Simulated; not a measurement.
# Se2CrK, HSE06: a self-consistent calculation at fixed positions

Program: an electronic-structure code (development build), plane waves with its own PAW datasets. The cell is strained, with displaced atoms. It was generated, and needn't be a real material.

## Input

Lengths are in Å, energies in eV and positions fractional. Keys for the starting density, mixing and convergence are left out.

```yaml
crystal:
  lattice:
    - [0.054994, 3.797011, 0.017505]
    - [3.314556, -1.850875, -0.099127]
    - [-0.882, 1.848609, -7.601058]
  atoms:
    - { symbol: Se, position: [0.780625, 0.733018, 0.206586] }
    - { symbol: Se, position: [0.18488, 0.273955, 0.83339] }
    - { symbol: Cr, position: [0.541741, 0.98134, 0.994926], spin: 3.0 }
    - { symbol: K, position: [0.987678, 0.554574, 0.493819] }
kpoints:
  mp_grid: { grid: [6, 5, 3], shift: [0, 0, 0] }
magnetization:
  spin_polarized: true
scf:
  occupations: { method: fermi_dirac }
hamiltonian:
  pseudopotentials: { kind: paw }
  xc: hse06
basis:
  ecutwfc: 420
```

## Result

- Free energy: -15860.0245 eV per cell, -3965.0061 eV per atom (its zero depends on the PAW datasets)
- Energy extrapolated to zero smearing: -15860.0242 eV per cell
- Valence electrons: 55
- k-points at the start of the run: 46
- Spin: collinear
- Total spin moment of the cell: about 3.0 μB

Electrons near each atom are the smooth valence density's integral over a sphere (radii in Å: Se 1.40, Cr 1.40, K 1.40). The spheres may overlap, only waves up to 11 Å⁻¹ are summed, and the values aren't ionic charges. The spin moments are the program's own, from other spheres that don't overlap.

| Atom | Electrons | Spin moment, μB |
|---|---|---|
| Se 1 | 15.08 | -0.15 |
| Se 2 | 15.19 | -0.11 |
| Cr 3 | 13.06 | 2.94 |
| K 4 | 7.87 | -0.01 |

Long-wave Fourier components of the smooth valence density, as its integral over the cell times exp(-iG·r), in electrons:

| h k l | d, Å | Re | Im |
|---|---|---|---|
| 0 0 1 | 7.631 | 16.6 | -1.40 |
| 0 0 2 | 3.816 | -0.47 | 5.49 |
| 0 1 0 | 3.328 | 1.65 | 3.07 |
| 1 0 0 | 3.298 | 2.79 | 3.71 |
| 1 0 1 | 3.223 | 7.99 | 1.23 |
| 1 -1 1 | 3.211 | -5.01 | 5.67 |
| 1 -1 0 | 3.164 | 6.65 | 4.10 |
| 0 1 -1 | 3.159 | -7.18 | -3.41 |
| 0 1 1 | 2.953 | 32.4 | -2.87 |
| 1 0 -1 | 2.863 | -29.2 | -1.33 |
| 1 -1 2 | 2.790 | -31.8 | 2.87 |
| 1 0 2 | 2.723 | 5.57 | 1.07 |
| 1 -1 -1 | 2.700 | 10.7 | 9.00 |
| 0 1 -2 | 2.630 | -7.53 | -0.54 |

This state isn't known to be the ground state.
